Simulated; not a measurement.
# CsP3Tl4, PBE: a self-consistent calculation at fixed positions

Program: an electronic-structure code (development build), plane waves with its own PAW datasets. The cell is a known structure type with other elements put in, at an estimated volume. It was generated, and needn't be a real material.

## Input

Lengths are in Å, energies in eV and positions fractional. Keys for the starting density, mixing and convergence are left out.

```yaml
crystal:
  lattice:
    - [4.513837, 0.0, 0.0]
    - [0.0, 4.513837, 0.0]
    - [0.0, 0.0, 11.416461]
  atoms:
    - { symbol: Cs, position: [0.0, 0.0, 0.5] }
    - { symbol: P, position: [0.5, 0.5, 0.27771] }
    - { symbol: P, position: [0.5, 0.5, 0.72229] }
    - { symbol: P, position: [0.0, 0.0, 0.0] }
    - { symbol: Tl, position: [0.0, 0.5, 0.15339] }
    - { symbol: Tl, position: [0.5, 0.0, 0.15339] }
    - { symbol: Tl, position: [0.0, 0.5, 0.84661] }
    - { symbol: Tl, position: [0.5, 0.0, 0.84661] }
kpoints:
  mp_grid: { grid: [4, 4, 2], shift: [0.0, 0.0, 0.5] }
magnetization:
  spin_polarized: false
scf:
  occupations: { method: fermi_dirac }
  lower_state_search: "off"
hamiltonian:
  pseudopotentials: { kind: paw }
  xc: pbe
basis:
  ecutwfc: 420
```

## Result

- Free energy: -53712.3287 eV per cell, -6714.0411 eV per atom (its zero depends on the PAW datasets)
- Energy extrapolated to zero smearing: -53712.2529 eV per cell
- Valence electrons: 76
- k-points at the start of the run: 6
- Spin: not polarised

Electrons near each atom are the smooth valence density's integral over a sphere (radii in Å: Cs 1.40, P 1.39, Tl 1.40). The spheres may overlap, only waves up to 11 Å⁻¹ are summed, and the values aren't ionic charges.

| Atom | Electrons |
|---|---|
| Cs 1 | 6.67 |
| P 2 | 4.41 |
| P 3 | 4.41 |
| P 4 | 4.38 |
| Tl 5 | 11.40 |
| Tl 6 | 11.40 |
| Tl 7 | 11.40 |
| Tl 8 | 11.40 |

Long-wave Fourier components of the smooth valence density, as its integral over the cell times exp(-iG·r), in electrons:

| h k l | d, Å | Re | Im |
|---|---|---|---|
| 0 0 1 | 11.416 | 23.0 | 0.00 |
| 0 0 2 | 5.708 | -12.0 | 0.00 |
| 0 1 0 | 4.514 | 1.87 | 0.00 |
| 1 0 0 | 4.514 | 1.87 | 0.00 |
| 0 1 1 | 4.198 | -0.80 | 0.00 |
| 0 1 -1 | 4.198 | -0.80 | 0.00 |
| 1 0 1 | 4.198 | -0.80 | 0.00 |
| 1 0 -1 | 4.198 | -0.80 | 0.00 |
| 0 0 3 | 3.805 | -32.0 | 0.00 |
| 0 1 2 | 3.541 | 11.0 | 0.00 |
| 0 1 -2 | 3.541 | 11.0 | 0.00 |
| 1 0 2 | 3.541 | 11.0 | 0.00 |
| 1 0 -2 | 3.541 | 11.0 | 0.00 |
| 1 1 0 | 3.192 | -20.1 | 0.00 |

This state isn't known to be the ground state.
